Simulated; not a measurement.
# K2Se4Nb2, PBE with spin-orbit coupling: a self-consistent calculation at fixed positions

Program: an electronic-structure code (development build), plane waves with its own PAW datasets. The cell matches entry 1538427 of the Crystallography Open Database, at 1.028 times its volume per atom.

## Input

Lengths are in Å, energies in eV and positions fractional. Keys for the starting density, mixing and convergence are left out.

```yaml
crystal:
  lattice:
    - [3.511579, 0.0, 0.0]
    - [-1.75579, 3.041118, 0.0]
    - [0.0, 0.0, 17.194629]
  atoms:
    - { symbol: K, position: [0.0, 0.0, 0.0] }
    - { symbol: K, position: [0.0, 0.0, 0.5] }
    - { symbol: Se, position: [0.3333, 0.6667, 0.152] }
    - { symbol: Se, position: [0.6666, 0.3333, 0.652] }
    - { symbol: Se, position: [0.3333, 0.6667, 0.348] }
    - { symbol: Se, position: [0.6667, 0.3334, 0.848] }
    - { symbol: Nb, position: [0.0, 0.0, 0.25], spin: 1, spin_axis: [0.0, 0.0, 1.0] }
    - { symbol: Nb, position: [0.0, 0.0, 0.75], spin: 1, spin_axis: [0.0, 0.0, 1.0] }
kpoints:
  mp_grid: { grid: [6, 6, 1], shift: [0.0, 0.0, 0.0] }
magnetization:
  noncollinear: true
  spin_orbit: true
scf:
  occupations: { method: cold, width: 0.0666 }
hamiltonian:
  pseudopotentials: { kind: paw_fr }
  xc: pbe
basis:
  ecutwfc: 420
```

## Result

- Free energy: -34066.9317 eV per cell, -4258.3665 eV per atom (its zero depends on the PAW datasets)
- Energy extrapolated to zero smearing: -34066.9317 eV per cell
- Valence electrons: 108
- k-points at the start of the run: 21
- Spin: spinor wavefunctions, with every site's spin moment under 0.01 μB

Electrons near each atom are the smooth valence density's integral over a sphere (radii in Å: K 1.40, Se 1.40, Nb 1.40). The spheres may overlap, only waves up to 11 Å⁻¹ are summed, and the values aren't ionic charges.

| Atom | Electrons |
|---|---|
| K 1 | 7.89 |
| K 2 | 7.89 |
| Se 3 | 15.19 |
| Se 4 | 15.19 |
| Se 5 | 15.19 |
| Se 6 | 15.19 |
| Nb 7 | 11.33 |
| Nb 8 | 11.33 |

Long-wave Fourier components of the smooth valence density, as its integral over the cell times exp(-iG·r), in electrons:

| h k l | d, Å | Re | Im |
|---|---|---|---|
| 0 0 2 | 8.597 | -27.8 | 0.00 |
| 0 0 4 | 4.299 | -9.83 | 0.00 |
| 0 1 0 | 3.041 | 1.95 | 0.00 |
| 1 0 0 | 3.041 | 1.95 | 0.00 |
| 1 -1 0 | 3.041 | 1.94 | -0.01 |
| 0 1 1 | 2.995 | 30.8 | 0.00 |
| 0 1 -1 | 2.995 | -30.8 | 0.01 |
| 1 0 1 | 2.995 | -30.8 | 0.00 |
| 1 0 -1 | 2.995 | 30.8 | 0.01 |
| 1 -1 1 | 2.995 | 30.8 | 0.01 |
| 1 -1 -1 | 2.995 | -30.8 | -0.01 |
| 0 1 2 | 2.867 | 3.92 | -0.01 |
| 0 1 -2 | 2.867 | 3.93 | 0.00 |
| 1 0 2 | 2.867 | 3.92 | 0.01 |

This state isn't known to be the ground state.
